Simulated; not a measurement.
# Sb4Pd4, r2SCAN +U: a self-consistent calculation at fixed positions

Program: an electronic-structure code (development build), plane waves with its own PAW datasets. The cell is strained, with displaced atoms. It was generated, and needn't be a real material.

## Input

Lengths are in Å, energies in eV and positions fractional. Keys for the starting density, mixing and convergence are left out.

```yaml
crystal:
  lattice:
    - [2.086405, 3.533955, -5.855995]
    - [-2.118227, 3.521515, -0.01953]
    - [1.859348, 3.341238, 5.650755]
  atoms:
    - { symbol: Sb, position: [0.053248, 0.335978, 0.286623] }
    - { symbol: Sb, position: [0.536284, 0.326483, 0.783947] }
    - { symbol: Sb, position: [0.457666, 0.654003, 0.199994] }
    - { symbol: Sb, position: [0.947874, 0.671025, 0.70615] }
    - { symbol: Pd, position: [0.006305, 0.997884, 0.000497] }
    - { symbol: Pd, position: [0.502806, 0.985846, 0.493314] }
    - { symbol: Pd, position: [0.252079, 0.012552, 0.747374] }
    - { symbol: Pd, position: [0.745035, 0.018226, 0.228068] }
kpoints:
  mp_grid: { grid: [3, 5, 3], shift: [0.5, 0.5, 0.5] }
magnetization:
  spin_polarized: false
scf:
  occupations: { method: fermi_dirac }
  lower_state_search: "off"
hamiltonian:
  pseudopotentials: { kind: paw }
  xc: r2scan
  hubbard:
    projectors: all-electron-ortho-atomic
    sites: [{ species: Pd, l: d, u_eff: 1.11 }]
basis:
  ecutwfc: 500
```

## Result

- Free energy: -53941.4696 eV per cell, -6742.6837 eV per atom (its zero depends on the PAW datasets)
- Energy extrapolated to zero smearing: -53941.4102 eV per cell
- Valence electrons: 132
- k-points at the start of the run: 23
- Spin: not polarised

Electrons near each atom are the smooth valence density's integral over a sphere (radii in Å: Sb 1.40, Pd 1.40). The spheres may overlap, only waves up to 11 Å⁻¹ are summed, and the values aren't ionic charges.

| Atom | Electrons |
|---|---|
| Sb 1 | 13.13 |
| Sb 2 | 13.14 |
| Sb 3 | 13.13 |
| Sb 4 | 13.10 |
| Pd 5 | 17.51 |
| Pd 6 | 17.50 |
| Pd 7 | 17.48 |
| Pd 8 | 17.46 |

Eigenvalues of the Hubbard occupation matrices (for one spin):

- Pd 5 4d: 0.86 0.88 0.97 0.98 0.98
- Pd 6 4d: 0.86 0.88 0.97 0.98 0.98
- Pd 7 4d: 0.86 0.89 0.97 0.98 0.98
- Pd 8 4d: 0.86 0.89 0.97 0.98 0.98

Long-wave Fourier components of the smooth valence density, as its integral over the cell times exp(-iG·r), in electrons:

| h k l | d, Å | Re | Im |
|---|---|---|---|
| 1 0 0 | 6.070 | -1.33 | -0.91 |
| 0 0 1 | 5.794 | 2.20 | -0.38 |
| 1 0 -1 | 5.747 | 1.60 | 0.60 |
| 1 1 0 | 3.881 | -1.00 | 0.27 |
| 0 1 1 | 3.854 | 0.69 | -0.06 |
| 0 1 0 | 3.590 | 32.2 | -1.63 |
| 1 1 1 | 3.476 | 33.0 | -0.45 |
| 1 0 1 | 3.459 | 31.0 | 1.11 |
| 2 0 -1 | 3.429 | 2.90 | -0.14 |
| 1 0 -2 | 3.280 | -2.89 | 0.64 |
| 1 -1 -1 | 3.069 | -31.6 | -1.58 |
| 2 0 0 | 3.035 | 29.7 | -1.30 |
| 2 1 0 | 3.022 | -31.6 | 0.68 |
| 1 1 -1 | 3.021 | 30.4 | 3.70 |

This state isn't known to be the ground state.
